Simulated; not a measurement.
# F3KV, HSE06: a self-consistent calculation at fixed positions

Program: an electronic-structure code (development build), plane waves with its own PAW datasets. The cell is a known structure type with other elements put in, at an estimated volume. It was generated, and needn't be a real material.

## Input

Lengths are in Å, energies in eV and positions fractional. Keys for the starting density, mixing and convergence are left out.

```yaml
crystal:
  lattice:
    - [4.154691, 0.0, 0.0]
    - [0.0, 4.154691, 0.0]
    - [0.0, 0.0, 4.154691]
  atoms:
    - { symbol: F, position: [0.5, 0.0, 0.0] }
    - { symbol: F, position: [0.0, 0.5, 0.0] }
    - { symbol: F, position: [0.0, 0.0, 0.5] }
    - { symbol: K, position: [0.5, 0.5, 0.5] }
    - { symbol: V, position: [0.0, 0.0, 0.0], spin: 2.0 }
kpoints:
  mp_grid: { grid: [3, 3, 3], shift: [0, 0, 0] }
magnetization:
  spin_polarized: true
scf:
  occupations: { method: fermi_dirac, width: 0.0123 }
hamiltonian:
  pseudopotentials: { kind: paw }
  xc: hse06
basis:
  ecutwfc: 420
```

## Result

The hybrid ran on the mesh above. Its free energy and density were then corrected to a 4×4×4 mesh, by adding the change that a PBE run showed between the two meshes.

- Free energy: -6880.9859 eV per cell, -1376.1972 eV per atom (its zero depends on the PAW datasets)
- Valence electrons: 43
- k-points at the start of the run: 4
- Spin: collinear
- Total spin moment of the cell: about 3.0 μB

Electrons near each atom are the smooth valence density's integral over a sphere (radii in Å: F 0.96, K 1.40, V 1.40). The spheres may overlap, only waves up to 11 Å⁻¹ are summed, and the values aren't ionic charges. The spin moments are the program's own, from other spheres that don't overlap.

| Atom | Electrons | Spin moment, μB |
|---|---|---|
| F 1 | 6.77 | 0.03 |
| F 2 | 6.77 | 0.03 |
| F 3 | 6.77 | 0.03 |
| K 4 | 7.82 | 0.00 |
| V 5 | 12.27 | 2.28 |

Long-wave Fourier components of the smooth valence density, as its integral over the cell times exp(-iG·r), in electrons:

| h k l | d, Å | Re | Im |
|---|---|---|---|
| 0 0 1 | 4.155 | 9.88 | 0.00 |
| 0 1 0 | 4.155 | 9.88 | 0.00 |
| 1 0 0 | 4.155 | 9.88 | 0.00 |
| 0 1 1 | 2.938 | 7.73 | 0.00 |
| 0 1 -1 | 2.938 | 7.73 | 0.00 |
| 1 0 1 | 2.938 | 7.73 | 0.00 |
| 1 0 -1 | 2.938 | 7.73 | 0.00 |
| 1 1 0 | 2.938 | 7.73 | 0.00 |
| 1 -1 0 | 2.938 | 7.73 | 0.00 |
| 1 1 1 | 2.399 | -11.2 | 0.00 |
| 1 1 -1 | 2.399 | -11.2 | 0.00 |
| 1 -1 1 | 2.399 | -11.2 | 0.00 |
| 1 -1 -1 | 2.399 | -11.2 | 0.00 |
| 0 0 2 | 2.077 | 21.8 | 0.00 |

This state isn't known to be the ground state. A hybrid can settle in a wrong state on a partly filled d or f shell, so these values are doubtful.
